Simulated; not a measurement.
# HoNi, a composed functional: a self-consistent calculation at fixed positions

Program: an electronic-structure code (development build), plane waves with its own PAW datasets. The cell is a known structure type with other elements put in, at an estimated volume. It was generated, and needn't be a real material.

## Input

Lengths are in Å, energies in eV and positions fractional. Keys for the starting density, mixing and convergence are left out.

```yaml
crystal:
  lattice:
    - [3.314364, 0.0, 0.0]
    - [0.0, 3.314364, 0.0]
    - [0.0, 0.0, 3.314364]
  atoms:
    - { symbol: Ho, position: [0.0, 0.0, 0.0] }
    - { symbol: Ni, position: [0.5, 0.5, 0.5] }
kpoints:
  mp_grid: { grid: [5, 5, 5], shift: [0.0, 0.0, 0.0] }
magnetization:
  spin_polarized: false
scf:
  occupations: { method: tetrahedron }
  lower_state_search: "off"
hamiltonian:
  pseudopotentials: { kind: paw }
  xc: { exchange: pbe, correlation: vwn5 }
basis:
  ecutwfc: 420
```

## Result

- Free energy: -17266.0964 eV per cell, -8633.0482 eV per atom (its zero depends on the PAW datasets)
- Valence electrons: 39
- k-points at the start of the run: 10
- Spin: not polarised

Electrons near each atom are the smooth valence density's integral over a sphere (radii in Å: Ho 1.40, Ni 1.38). The spheres may overlap, only waves up to 11 Å⁻¹ are summed, and the values aren't ionic charges.

| Atom | Electrons |
|---|---|
| Ho 1 | 19.07 |
| Ni 2 | 17.57 |

Long-wave Fourier components of the smooth valence density, as the integral over the cell of the density times exp(-iG·r), in electrons:

| h k l | d, Å | Re | Im |
|---|---|---|---|
| 0 0 1 | 3.314 | 0.19 | 0.00 |
| 0 1 0 | 3.314 | 0.19 | 0.00 |
| 1 0 0 | 3.314 | 0.19 | 0.00 |
| 0 1 1 | 2.344 | 23.0 | 0.00 |
| 0 1 -1 | 2.344 | 23.0 | 0.00 |
| 1 0 1 | 2.344 | 23.0 | 0.00 |
| 1 0 -1 | 2.344 | 23.0 | 0.00 |
| 1 1 0 | 2.344 | 23.0 | 0.00 |
| 1 -1 0 | 2.344 | 23.0 | 0.00 |
| 1 1 1 | 1.913 | -1.11 | 0.00 |
| 1 1 -1 | 1.913 | -1.11 | 0.00 |
| 1 -1 1 | 1.913 | -1.11 | 0.00 |
| 1 -1 -1 | 1.913 | -1.11 | 0.00 |
| 0 0 2 | 1.657 | 16.0 | 0.00 |

A later search on this cell and these settings reached a state 57 meV per atom lower, so the state above isn't the ground state. Spin polarisation was switched off, and a magnetic state may lie much lower.
